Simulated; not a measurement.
# Ni4Ga4, LDA: a self-consistent calculation at fixed positions

Program: an electronic-structure code (development build), plane waves with its own PAW datasets. The cell is a known structure type with other elements put in, then strained and with its atoms displaced. It was generated, and needn't be a real material.

## Input

Lengths are in Å, energies in eV and positions fractional. Keys for the starting density, mixing and convergence are left out.

```yaml
crystal:
  lattice:
    - [5.346983, 0.089505, -0.030121]
    - [0.057629, 3.410729, -0.014051]
    - [-0.032648, -0.023654, 5.877126]
  atoms:
    - { symbol: Ni, position: [0.015395, 0.248747, 0.18484], spin: 2, spin_axis: [0.4374, 0.44689, -0.78037] }
    - { symbol: Ni, position: [0.488897, 0.752737, 0.696041], spin: 2, spin_axis: [-0.3141, 0.92228, -0.22525] }
    - { symbol: Ni, position: [0.513289, 0.241747, 0.316986], spin: 2, spin_axis: [-0.78696, 0.50547, -0.35383] }
    - { symbol: Ni, position: [0.986192, 0.746952, 0.814746], spin: 2, spin_axis: [-0.19895, 0.31202, 0.92901] }
    - { symbol: Ga, position: [0.318355, 0.758888, 0.080349] }
    - { symbol: Ga, position: [0.181573, 0.248852, 0.577475] }
    - { symbol: Ga, position: [0.816455, 0.749649, 0.423005] }
    - { symbol: Ga, position: [0.672856, 0.249719, 0.919971] }
kpoints:
  mp_grid: { grid: [4, 5, 3], shift: [0.0, 0.5, 0.0] }
magnetization:
  noncollinear: true
  spin_orbit: false
scf:
  occupations: { method: fermi_dirac }
hamiltonian:
  pseudopotentials: { kind: paw }
  xc: lda
basis:
  ecutwfc: 420
```

## Result

- Free energy: -37923.6840 eV per cell, -4740.4605 eV per atom (its zero depends on the PAW datasets)
- Energy extrapolated to zero smearing: -37923.6215 eV per cell
- Valence electrons: 124
- k-points at the start of the run: 60
- Spin: spinor wavefunctions, with every site's spin moment under 0.01 μB

Electrons near each atom are the smooth valence density's integral over a sphere (radii in Å: Ni 1.38, Ga 1.40). The spheres may overlap, only waves up to 11 Å⁻¹ are summed, and the values aren't ionic charges.

| Atom | Electrons |
|---|---|
| Ni 1 | 17.86 |
| Ni 2 | 17.91 |
| Ni 3 | 17.89 |
| Ni 4 | 17.86 |
| Ga 5 | 12.37 |
| Ga 6 | 12.33 |
| Ga 7 | 12.33 |
| Ga 8 | 12.36 |

Long-wave Fourier components of the smooth valence density, as the integral over the cell of the density times exp(-iG·r), in electrons:

| h k l | d, Å | Re | Im |
|---|---|---|---|
| 0 0 1 | 5.877 | 0.67 | 0.53 |
| 1 0 0 | 5.345 | -0.72 | -0.16 |
| 1 0 -1 | 3.976 | 8.32 | 0.12 |
| 1 0 1 | 3.933 | 7.17 | -1.12 |
| 0 1 0 | 3.409 | 1.46 | 0.00 |
| 0 1 -1 | 2.959 | 32.9 | 1.93 |
| 0 1 1 | 2.939 | -32.8 | 0.00 |
| 0 0 2 | 2.938 | -18.3 | 1.52 |
| 1 1 0 | 2.919 | -1.97 | -0.18 |
| 1 -1 0 | 2.832 | -0.59 | -0.82 |
| 2 0 0 | 2.672 | 28.9 | -1.33 |
| 1 1 -1 | 2.628 | 25.4 | -0.93 |
| 1 1 1 | 2.601 | 24.8 | -0.79 |
| 1 0 -2 | 2.587 | 29.0 | 2.00 |

This state isn't known to be the ground state.
